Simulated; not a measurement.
# K2Cl6Os, a composed functional: a self-consistent calculation at fixed positions

Program: an electronic-structure code (development build), plane waves with its own PAW datasets. The cell is a crystal's, with a point defect. It was generated, and needn't be a real material. It carries a charge of +1 e.

## Input

Lengths are in Å, energies in eV and positions fractional. Keys for the starting density, mixing and convergence are left out.

```yaml
crystal:
  lattice:
    - [-0.117845, 4.912828, 4.770046]
    - [4.805323, -0.108198, 4.760399]
    - [4.780721, 4.878579, -0.083596]
  atoms:
    - { symbol: K, position: [0.233763, 0.271909, 0.253732] }
    - { symbol: K, position: [0.735719, 0.757664, 0.746116] }
    - { symbol: Cl, position: [0.987485, 0.003762, 0.003404] }
    - { symbol: Cl, position: [0.750487, 0.248947, 0.237938] }
    - { symbol: Cl, position: [0.238624, 0.749635, 0.265026] }
    - { symbol: Cl, position: [0.238235, 0.752858, 0.76515] }
    - { symbol: Cl, position: [0.771082, 0.237164, 0.756718] }
    - { symbol: Cl, position: [0.25037, 0.229955, 0.772914] }
    - { symbol: Os, position: [0.743392, 0.771414, 0.239163] }
kpoints:
  mp_grid: { grid: [3, 3, 3], shift: [0.0, 0.5, 0.0] }
magnetization:
  spin_polarized: false
scf:
  occupations: { method: methfessel_paxton, width: 0.0321 }
  lower_state_search: "off"
hamiltonian:
  pseudopotentials: { kind: paw }
  xc: { exchange: { pbe: 0.79, rpw86: 0.21 }, correlation: pbe }
total_charge: 1
basis:
  ecutwfc: 420
```

## Result

- Free energy: -20982.4587 eV per cell, -2331.3843 eV per atom (its zero depends on the PAW datasets)
- Energy extrapolated to zero smearing: -20982.4588 eV per cell
- Valence electrons: 75
- k-points at the start of the run: 14
- Spin: not polarised

Electrons near each atom are the smooth valence density's integral over a sphere (radii in Å: K 1.40, Cl 1.28, Os 1.40). The spheres may overlap, only waves up to 11 Å⁻¹ are summed, and the values aren't ionic charges.

| Atom | Electrons |
|---|---|
| K 1 | 7.80 |
| K 2 | 7.80 |
| Cl 3 | 6.23 |
| Cl 4 | 6.06 |
| Cl 5 | 6.03 |
| Cl 6 | 6.05 |
| Cl 7 | 6.07 |
| Cl 8 | 6.14 |
| Os 9 | 14.26 |

Long-wave Fourier components of the smooth valence density, as the integral over the cell of the density times exp(-iG·r), in electrons:

| h k l | d, Å | Re | Im |
|---|---|---|---|
| 1 0 0 | 5.683 | 6.69 | 7.75 |
| 0 1 0 | 5.666 | 7.99 | 7.33 |
| 0 0 1 | 5.632 | 7.60 | -7.55 |
| 1 1 1 | 5.503 | 7.67 | 7.47 |
| 1 0 1 | 4.948 | 9.29 | 0.87 |
| 0 1 1 | 4.850 | 9.30 | -0.01 |
| 1 1 0 | 4.806 | -5.10 | 1.32 |
| 1 -1 0 | 3.515 | 12.9 | 4.06 |
| 0 1 -1 | 3.474 | 1.00 | -0.85 |
| 1 0 -1 | 3.448 | 0.61 | 1.25 |
| 2 1 1 | 3.421 | 0.57 | 2.81 |
| 1 1 2 | 3.414 | 13.0 | 0.79 |
| 1 2 1 | 3.381 | 0.73 | 0.13 |
| 1 -1 1 | 3.002 | 5.68 | -5.03 |

This state isn't known to be the ground state.
